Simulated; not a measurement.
# Se8Ir3, r2SCAN: a self-consistent calculation at fixed positions

Program: an electronic-structure code (development build), plane waves with its own PAW datasets. The cell is a known structure type with other elements put in, then strained and with its atoms displaced. It was generated, and needn't be a real material.

## Input

Lengths are in Å, energies in eV and positions fractional. Keys for the starting density, mixing and convergence are left out.

```yaml
crystal:
  lattice:
    - [4.263362, 2.576371, 3.436676]
    - [-4.235251, 2.4855, 3.467285]
    - [-0.064641, -5.038789, 3.435239]
  atoms:
    - { symbol: Se, position: [0.923411, 0.143321, 0.592603] }
    - { symbol: Se, position: [0.617218, 0.867845, 0.136328] }
    - { symbol: Se, position: [0.10316, 0.62599, 0.885632] }
    - { symbol: Se, position: [0.109403, 0.914845, 0.355829] }
    - { symbol: Se, position: [0.401894, 0.10395, 0.910355] }
    - { symbol: Se, position: [0.898031, 0.389596, 0.120925] }
    - { symbol: Ir, position: [0.509301, 0.505285, 0.962517] }
    - { symbol: Ir, position: [0.002348, 0.49153, 0.528655] }
    - { symbol: Ir, position: [0.489878, 0.995415, 0.474577] }
    - { symbol: Se, position: [0.379108, 0.369025, 0.333968] }
    - { symbol: Se, position: [0.644572, 0.618717, 0.656018] }
kpoints:
  mp_grid: { grid: [3, 3, 3], shift: [0.0, 0.5, 0.0] }
magnetization:
  spin_polarized: false
scf:
  occupations: { method: gaussian, width: 0.1842 }
  lower_state_search: "off"
hamiltonian:
  pseudopotentials: { kind: paw }
  xc: r2scan
basis:
  ecutwfc: 500
```

## Result

- Free energy: -79671.9572 eV per cell, -7242.9052 eV per atom (its zero depends on the PAW datasets)
- Energy extrapolated to zero smearing: -79671.9247 eV per cell
- Valence electrons: 179
- k-points at the start of the run: 14
- Spin: not polarised

Electrons near each atom are the smooth valence density's integral over a sphere (radii in Å: Se 1.40, Ir 1.40). The spheres may overlap, only waves up to 11 Å⁻¹ are summed, and the values aren't ionic charges.

| Atom | Electrons |
|---|---|
| Se 1 | 15.41 |
| Se 2 | 15.28 |
| Se 3 | 15.17 |
| Se 4 | 15.13 |
| Se 5 | 15.07 |
| Se 6 | 15.04 |
| Ir 7 | 16.28 |
| Ir 8 | 16.26 |
| Ir 9 | 16.00 |
| Se 10 | 15.08 |
| Se 11 | 15.42 |

Long-wave Fourier components of the smooth valence density, as its integral over the cell times exp(-iG·r), in electrons:

| h k l | d, Å | Re | Im |
|---|---|---|---|
| 0 0 1 | 6.094 | -8.06 | -3.72 |
| 1 0 0 | 6.047 | -9.46 | -0.10 |
| 0 1 0 | 6.011 | -13.6 | -1.73 |
| 1 0 -1 | 4.379 | -13.9 | -2.84 |
| 0 1 -1 | 4.299 | -11.0 | 17.8 |
| 1 1 0 | 4.278 | -19.9 | -10.6 |
| 0 1 1 | 4.260 | -20.9 | -6.68 |
| 1 -1 0 | 4.248 | -9.78 | -2.85 |
| 1 0 1 | 4.210 | -23.8 | 2.22 |
| 1 1 -1 | 3.559 | -7.75 | 4.36 |
| 1 -1 -1 | 3.520 | -5.76 | -3.24 |
| 1 -1 1 | 3.451 | -1.60 | -6.07 |
| 1 1 1 | 3.446 | 1.36 | 8.17 |
| 0 0 2 | 3.047 | 25.4 | 3.18 |

This state isn't known to be the ground state.
